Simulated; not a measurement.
# K4Ag2Sb2, a composed functional: a self-consistent calculation at fixed positions

Program: an electronic-structure code (development build), plane waves with its own PAW datasets. The cell is a known structure type with other elements put in, at an estimated volume, with no exact symmetry. It was generated, and needn't be a real material.

## Input

Lengths are in Å, energies in eV and positions fractional. Keys for the starting density, mixing and convergence are left out.

```yaml
crystal:
  lattice:
    - [5.18862729, 3.93459667, -0.06451812]
    - [5.41007415, -4.21347574, 0.00544863]
    - [0.03553212, 0.0530024, -6.08317078]
  atoms:
    - { symbol: K, position: [0.674754, 0.980267, 0.754267] }
    - { symbol: K, position: [0.318605, 0.020207, 0.26188] }
    - { symbol: K, position: [0.974353, 0.675128, 0.23839] }
    - { symbol: K, position: [0.025315, 0.319212, 0.742085] }
    - { symbol: Ag, position: [0.492527, 0.505933, 0.99402] }
    - { symbol: Ag, position: [0.492428, 0.499157, 0.49889] }
    - { symbol: Sb, position: [0.226949, 0.773069, 0.737048] }
    - { symbol: Sb, position: [0.75865, 0.239718, 0.253647] }
kpoints:
  mp_grid: { grid: [3, 3, 3], shift: [0.0, 0.5, 0.5] }
magnetization:
  spin_polarized: false
scf:
  occupations: { method: cold, width: 0.0753 }
  lower_state_search: "off"
hamiltonian:
  pseudopotentials: { kind: paw }
  xc: { exchange: { rpbe: 0.28, slater: 0.72 }, correlation: lyp }
basis:
  ecutwfc: 420
```

## Result

- Free energy: -33565.8425 eV per cell, -4195.7303 eV per atom (its zero depends on the PAW datasets)
- Energy extrapolated to zero smearing: -33565.8425 eV per cell
- Valence electrons: 104
- k-points at the start of the run: 14
- Spin: not polarised

Electrons near each atom are the smooth valence density's integral over a sphere (radii in Å: K 1.40, Ag 1.40, Sb 1.40). The spheres may overlap, only waves up to 11 Å⁻¹ are summed, and the values aren't ionic charges.

| Atom | Electrons |
|---|---|
| K 1 | 7.83 |
| K 2 | 7.84 |
| K 3 | 7.83 |
| K 4 | 7.83 |
| Ag 5 | 18.06 |
| Ag 6 | 18.13 |
| Sb 7 | 13.22 |
| Sb 8 | 13.22 |

Long-wave Fourier components of the smooth valence density, as the integral over the cell of the density times exp(-iG·r), in electrons:

| h k l | d, Å | Re | Im |
|---|---|---|---|
| 0 1 0 | 6.626 | -23.4 | 0.30 |
| 1 0 0 | 6.291 | -23.4 | -1.63 |
| 0 0 1 | 6.082 | -1.56 | 0.51 |
| 1 1 0 | 5.293 | 42.2 | 0.86 |
| 0 1 -1 | 4.496 | 12.5 | 0.13 |
| 0 1 1 | 4.465 | -13.5 | 1.48 |
| 1 0 1 | 4.419 | 13.5 | 1.72 |
| 1 0 -1 | 4.328 | -13.0 | 1.08 |
| 1 -1 0 | 4.069 | 0.62 | 0.00 |
| 1 1 1 | 4.017 | -1.19 | 0.91 |
| 1 1 -1 | 3.969 | -0.91 | 0.11 |
| 1 -1 1 | 3.410 | -16.2 | 1.39 |
| 1 -1 -1 | 3.355 | 18.0 | -0.06 |
| 0 2 0 | 3.313 | 12.1 | 0.38 |

This state isn't known to be the ground state.
